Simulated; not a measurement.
# SnCoTb, r2SCAN: a self-consistent calculation at fixed positions

Program: an electronic-structure code (development build), plane waves with its own PAW datasets. The cell is a known structure type with other elements put in, at an estimated volume. It was generated, and needn't be a real material.

## Input

Lengths are in Å, energies in eV and positions fractional. Keys for the starting density, mixing and convergence are left out.

```yaml
crystal:
  lattice:
    - [0.0, 3.24647713, 3.24647713]
    - [3.24647713, 0.0, 3.24647713]
    - [3.24647713, 3.24647713, 0.0]
  atoms:
    - { symbol: Sn, position: [0.0, 0.0, 0.0] }
    - { symbol: Co, position: [0.25, 0.25, 0.25] }
    - { symbol: Tb, position: [0.5, 0.5, 0.5] }
kpoints:
  mp_grid: { grid: [5, 5, 5], shift: [0.0, 0.0, 0.0] }
magnetization:
  spin_polarized: false
scf:
  occupations: { method: cold, width: 0.1767 }
hamiltonian:
  pseudopotentials: { kind: paw }
  xc: r2scan
basis:
  ecutwfc: 500
```

## Result

- Free energy: -21122.0655 eV per cell, -7040.6885 eV per atom (its zero depends on the PAW datasets)
- Energy extrapolated to zero smearing: -21122.0604 eV per cell
- Valence electrons: 50
- k-points at the start of the run: 63 (the crystal's symmetry wasn't imposed)
- Spin: not polarised

Electrons near each atom are the smooth valence density's integral over a sphere (radii in Å: Sn 1.40, Co 1.39, Tb 1.40). The spheres may overlap, only waves up to 11 Å⁻¹ are summed, and the values aren't ionic charges.

| Atom | Electrons |
|---|---|
| Sn 1 | 12.34 |
| Co 2 | 16.57 |
| Tb 3 | 16.84 |

Long-wave Fourier components of the smooth valence density, as the integral over the cell of the density times exp(-iG·r), in electrons:

| h k l | d, Å | Re | Im |
|---|---|---|---|
| 0 0 1 | 3.749 | -3.74 | -14.0 |
| 0 1 0 | 3.749 | -3.74 | -14.0 |
| 1 0 0 | 3.749 | -3.74 | -14.0 |
| 1 1 1 | 3.749 | -3.74 | 14.0 |
| 0 1 1 | 3.247 | 7.79 | 0.00 |
| 1 0 1 | 3.247 | 7.79 | 0.00 |
| 1 1 0 | 3.247 | 7.79 | 0.00 |
| 0 1 -1 | 2.296 | 25.9 | 0.00 |
| 1 0 -1 | 2.296 | 25.9 | 0.00 |
| 1 1 2 | 2.296 | 25.9 | 0.00 |
| 1 2 1 | 2.296 | 25.9 | 0.00 |
| 1 -1 0 | 2.296 | 25.9 | 0.00 |
| 2 1 1 | 2.296 | 25.9 | 0.00 |
| 0 1 2 | 1.958 | -2.43 | 9.34 |

This state isn't known to be the ground state. Spin polarisation was switched off, and a magnetic state may lie much lower.
